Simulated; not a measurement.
# SnTiPt, r2SCAN: a self-consistent calculation at fixed positions

Program: an electronic-structure code (development build), plane waves with its own PAW datasets. The cell is strained, with displaced atoms. It was generated, and needn't be a real material.

## Input

Lengths are in Å, energies in eV and positions fractional. Keys for the starting density, mixing and convergence are left out.

```yaml
crystal:
  lattice:
    - [0.160211, 2.959675, 3.02135]
    - [3.057352, 0.092269, 3.089292]
    - [3.071342, 3.041606, 0.078279]
  atoms:
    - { symbol: Sn, position: [0.454847, 0.445555, 0.570506] }
    - { symbol: Ti, position: [0.97721, 0.015523, 0.021054] }
    - { symbol: Pt, position: [0.207401, 0.264376, 0.275977] }
kpoints:
  mp_grid: { grid: [5, 5, 5], shift: [0.0, 0.5, 0.5] }
magnetization:
  spin_polarized: false
scf:
  occupations: { method: gaussian, width: 0.0333 }
  lower_state_search: "off"
hamiltonian:
  pseudopotentials: { kind: paw }
  xc: r2scan
basis:
  ecutwfc: 500
```

## Result

- Free energy: -21081.7750 eV per cell, -7027.2583 eV per atom (its zero depends on the PAW datasets)
- Energy extrapolated to zero smearing: -21081.7750 eV per cell
- Valence electrons: 44
- k-points at the start of the run: 63
- Spin: not polarised

Electrons near each atom are the smooth valence density's integral over a sphere (radii in Å: Sn 1.40, Ti 1.40, Pt 1.40). The spheres may overlap, only waves up to 11 Å⁻¹ are summed, and the values aren't ionic charges.

| Atom | Electrons |
|---|---|
| Sn 1 | 12.77 |
| Ti 2 | 11.09 |
| Pt 3 | 17.59 |

Long-wave Fourier components of the smooth valence density, as the integral over the cell of the density times exp(-iG·r), in electrons:

| h k l | d, Å | Re | Im |
|---|---|---|---|
| 1 1 1 | 3.573 | -1.18 | 10.1 |
| 0 0 1 | 3.453 | -2.25 | -9.23 |
| 0 1 0 | 3.427 | -1.70 | -16.0 |
| 1 0 0 | 3.326 | 2.40 | -12.8 |
| 1 1 0 | 3.014 | 3.16 | 3.20 |
| 0 1 1 | 2.978 | 4.65 | 0.24 |
| 1 0 1 | 2.951 | 4.47 | -2.31 |
| 1 2 1 | 2.171 | 17.5 | 1.38 |
| 1 1 2 | 2.160 | 17.8 | -3.69 |
| 2 1 1 | 2.110 | 16.7 | 4.71 |
| 0 1 -1 | 2.107 | 15.9 | 4.62 |
| 1 0 -1 | 2.068 | 15.0 | 7.75 |
| 1 -1 0 | 2.037 | 16.2 | 3.13 |
| 1 2 2 | 1.851 | -1.82 | -6.97 |

This state isn't known to be the ground state.
